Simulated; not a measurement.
# Sn2F6, r2SCAN: a self-consistent calculation at fixed positions

Program: an electronic-structure code (development build), plane waves with its own PAW datasets. The cell is a known structure type with other elements put in, then strained and with its atoms displaced. It was generated, and needn't be a real material.

## Input

Lengths are in Å, energies in eV and positions fractional. Keys for the starting density, mixing and convergence are left out.

```yaml
crystal:
  lattice:
    - [5.395646, 0.06168, -0.049103]
    - [-2.644407, 4.592078, 0.068127]
    - [-2.723513, 1.554704, 4.807645]
  atoms:
    - { symbol: Sn, position: [0.017712, 0.015355, 0.010076] }
    - { symbol: Sn, position: [0.491588, 0.487632, 0.494244] }
    - { symbol: F, position: [0.862671, 0.764893, 0.740298] }
    - { symbol: F, position: [0.254727, 0.362311, 0.738003] }
    - { symbol: F, position: [0.647673, 0.167574, 0.730894] }
    - { symbol: F, position: [0.150273, 0.235324, 0.232045] }
    - { symbol: F, position: [0.728252, 0.620423, 0.243694] }
    - { symbol: F, position: [0.337889, 0.843822, 0.239319] }
kpoints:
  mp_grid: { grid: [4, 4, 4], shift: [0.5, 0.5, 0.5] }
magnetization:
  spin_polarized: false
scf:
  occupations: { method: fermi_dirac }
  lower_state_search: "off"
hamiltonian:
  pseudopotentials: { kind: paw }
  xc: r2scan
basis:
  ecutwfc: 500
```

## Result

- Free energy: -16935.7571 eV per cell, -2116.9696 eV per atom (its zero depends on the PAW datasets)
- Energy extrapolated to zero smearing: -16935.7352 eV per cell
- Valence electrons: 70
- k-points at the start of the run: 32
- Spin: not polarised

Electrons near each atom are the smooth valence density's integral over a sphere (radii in Å: Sn 1.40, F 0.96). The spheres may overlap, only waves up to 11 Å⁻¹ are summed, and the values aren't ionic charges.

| Atom | Electrons |
|---|---|
| Sn 1 | 12.92 |
| Sn 2 | 12.79 |
| F 3 | 6.75 |
| F 4 | 6.80 |
| F 5 | 6.84 |
| F 6 | 6.89 |
| F 7 | 6.77 |
| F 8 | 6.84 |

Long-wave Fourier components of the smooth valence density, as its integral over the cell times exp(-iG·r), in electrons:

| h k l | d, Å | Re | Im |
|---|---|---|---|
| 0 0 1 | 4.767 | -0.23 | -1.00 |
| 1 0 0 | 4.462 | -0.35 | -2.29 |
| 1 -1 -1 | 4.423 | 1.01 | 1.46 |
| 0 1 0 | 4.373 | -0.91 | -2.39 |
| 1 0 -1 | 3.943 | 27.1 | -2.02 |
| 0 1 1 | 3.916 | 26.1 | 0.17 |
| 1 -1 0 | 3.832 | 26.6 | -1.77 |
| 1 -1 -2 | 2.861 | 8.47 | 1.96 |
| 1 0 1 | 2.838 | 9.09 | -1.01 |
| 0 1 -1 | 2.802 | 9.17 | 0.34 |
| 1 1 0 | 2.703 | 4.50 | -0.92 |
| 2 -1 -1 | 2.697 | 1.21 | -1.34 |
| 1 -2 -1 | 2.649 | -1.92 | 0.82 |
| 0 1 2 | 2.453 | -0.62 | -2.50 |

This state isn't known to be the ground state.
